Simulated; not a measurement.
# SiOC3H7F, a composed functional: a self-consistent calculation at fixed positions

Program: an electronic-structure code (development build), plane waves with its own PAW datasets. The system is an isolated atom, molecule or cluster in a periodic box.

## Input

Lengths are in Å, energies in eV and positions fractional. Keys for the starting density, mixing and convergence are left out.

```yaml
crystal:
  lattice:
    - [13.058156, 0.0, 0.0]
    - [0.0, 13.45602, 0.0]
    - [0.0, 0.0, 11.325594]
  atoms:
    - { symbol: Si, position: [0.419955186, 0.431357304, 0.530120083] }
    - { symbol: O, position: [0.436256326, 0.55959603, 0.562855925] }
    - { symbol: C, position: [0.418608399, 0.614838697, 0.456465848] }
    - { symbol: C, position: [0.547030204, 0.374132628, 0.502859961] }
    - { symbol: C, position: [0.609452216, 0.406367933, 0.421200011] }
    - { symbol: H, position: [0.356625295, 0.420405238, 0.431375487] }
    - { symbol: H, position: [0.372458517, 0.383651145, 0.631416305] }
    - { symbol: H, position: [0.461590941, 0.582252136, 0.385256695] }
    - { symbol: F, position: [0.319679829, 0.614523289, 0.431322688] }
    - { symbol: H, position: [0.443633837, 0.689772382, 0.471364267] }
    - { symbol: H, position: [0.570206857, 0.310227618, 0.556059802] }
    - { symbol: H, position: [0.58569109, 0.471373928, 0.368583695] }
    - { symbol: H, position: [0.680320171, 0.375544883, 0.404291109] }
kpoints:
  mp_grid: { grid: [1, 1, 1], shift: [0.0, 0.0, 0.0] }
magnetization:
  spin_polarized: false
scf:
  occupations: { method: fermi_dirac, width: 0.0612 }
  lower_state_search: "off"
hamiltonian:
  pseudopotentials: { kind: paw }
  xc: { exchange: pbe, correlation: pbe }
basis:
  ecutwfc: 420
```

## Result

- Free energy: -2874.5276 eV per cell, -221.1175 eV per atom (its zero depends on the PAW datasets)
- Energy extrapolated to zero smearing: -2874.5276 eV per cell
- Valence electrons: 36
- k-points at the start of the run: 1
- Spin: not polarised

Electrons near each atom are the smooth valence density's integral over a sphere (radii in Å: Si 1.40, O 0.95, C 1.06, H 0.66, F 0.96). The spheres may overlap, only waves up to 11 Å⁻¹ are summed, and the values aren't ionic charges.

| Atom | Electrons |
|---|---|
| Si 1 | 4.56 |
| O 2 | 5.85 |
| C 3 | 5.22 |
| C 4 | 4.57 |
| C 5 | 4.66 |
| H 6 | 0.78 |
| H 7 | 0.75 |
| H 8 | 0.92 |
| F 9 | 6.88 |
| H 10 | 0.92 |
| H 11 | 0.87 |
| H 12 | 0.86 |
| H 13 | 0.95 |

Long-wave Fourier components of the smooth valence density, as its integral over the cell times exp(-iG·r), in electrons:

| h k l | d, Å | Re | Im |
|---|---|---|---|
| 0 1 0 | 13.456 | -27.8 | 1.35 |
| 1 0 0 | 13.058 | -27.0 | -8.98 |
| 0 0 1 | 11.326 | -31.7 | -4.04 |
| 1 1 0 | 9.371 | 29.1 | 7.34 |
| 1 -1 0 | 9.371 | 12.7 | 7.04 |
| 0 1 1 | 8.665 | 25.9 | 1.53 |
| 0 1 -1 | 8.665 | 22.9 | -4.33 |
| 1 0 1 | 8.556 | 23.7 | 9.80 |
| 1 0 -1 | 8.556 | 24.0 | 6.36 |
| 1 1 1 | 7.220 | -26.7 | -10.7 |
| 1 1 -1 | 7.220 | -24.9 | -2.38 |
| 1 -1 1 | 7.220 | -10.6 | -4.68 |
| 1 -1 -1 | 7.220 | -11.4 | -8.24 |
| 0 2 0 | 6.728 | 9.44 | -2.64 |

This state isn't known to be the ground state.
